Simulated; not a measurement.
# Co2LuGe2, a composed functional: a self-consistent calculation at fixed positions

Program: an electronic-structure code (development build), plane waves with its own PAW datasets. The cell is a known structure type with other elements put in, then strained and with its atoms displaced. It was generated, and needn't be a real material.

## Input

Lengths are in Å, energies in eV and positions fractional. Keys for the starting density, mixing and convergence are left out.

```yaml
crystal:
  lattice:
    - [3.862877, -0.024399, 0.002571]
    - [-1.952568, 3.361847, 0.007077]
    - [0.004089, 0.015354, 6.49656]
  atoms:
    - { symbol: Co, position: [0.282946, 0.672473, 0.641358] }
    - { symbol: Co, position: [0.673262, 0.35225, 0.363166] }
    - { symbol: Lu, position: [0.983529, 0.985125, 0.996438] }
    - { symbol: Ge, position: [0.33762, 0.670149, 0.269604] }
    - { symbol: Ge, position: [0.683027, 0.320535, 0.759973] }
kpoints:
  mp_grid: { grid: [5, 5, 3], shift: [0.0, 0.0, 0.5] }
magnetization:
  spin_polarized: false
scf:
  occupations: { method: fermi_dirac, width: 0.0524 }
  lower_state_search: "off"
hamiltonian:
  pseudopotentials: { kind: paw }
  xc:
    exchange: { pbe: { weight: 1.0, kappa: 1.299, mu: 0.1414 } }
    correlation: pbesol
basis:
  ecutwfc: 420
```

## Result

- Free energy: -33375.6878 eV per cell, -6675.1376 eV per atom (its zero depends on the PAW datasets)
- Energy extrapolated to zero smearing: -33375.6693 eV per cell
- Valence electrons: 87
- k-points at the start of the run: 38
- Spin: not polarised

Electrons near each atom are the smooth valence density's integral over a sphere (radii in Å: Co 1.39, Lu 1.40, Ge 1.40). The spheres may overlap, only waves up to 11 Å⁻¹ are summed, and the values aren't ionic charges.

| Atom | Electrons |
|---|---|
| Co 1 | 16.84 |
| Co 2 | 16.75 |
| Lu 3 | 23.03 |
| Ge 4 | 13.34 |
| Ge 5 | 13.49 |

Long-wave Fourier components of the smooth valence density, as its integral over the cell times exp(-iG·r), in electrons:

| h k l | d, Å | Re | Im |
|---|---|---|---|
| 0 0 1 | 6.497 | 1.56 | 0.88 |
| 1 -1 0 | 3.365 | -9.52 | -2.22 |
| 0 1 0 | 3.349 | -5.37 | 2.54 |
| 1 0 0 | 3.328 | -0.27 | 1.28 |
| 0 0 2 | 3.248 | -6.59 | 4.69 |
| 1 -1 -1 | 2.989 | 26.1 | 5.54 |
| 1 -1 1 | 2.986 | 27.7 | -3.55 |
| 0 1 1 | 2.983 | 26.7 | 1.58 |
| 0 1 -1 | 2.971 | 25.0 | -2.44 |
| 1 0 1 | 2.966 | 23.7 | 7.72 |
| 1 0 -1 | 2.958 | 21.6 | -0.07 |
| 1 -1 -2 | 2.338 | 10.8 | -3.03 |
| 0 1 2 | 2.337 | 40.7 | -1.19 |
| 1 -1 2 | 2.335 | 41.5 | 1.98 |

This state isn't known to be the ground state.
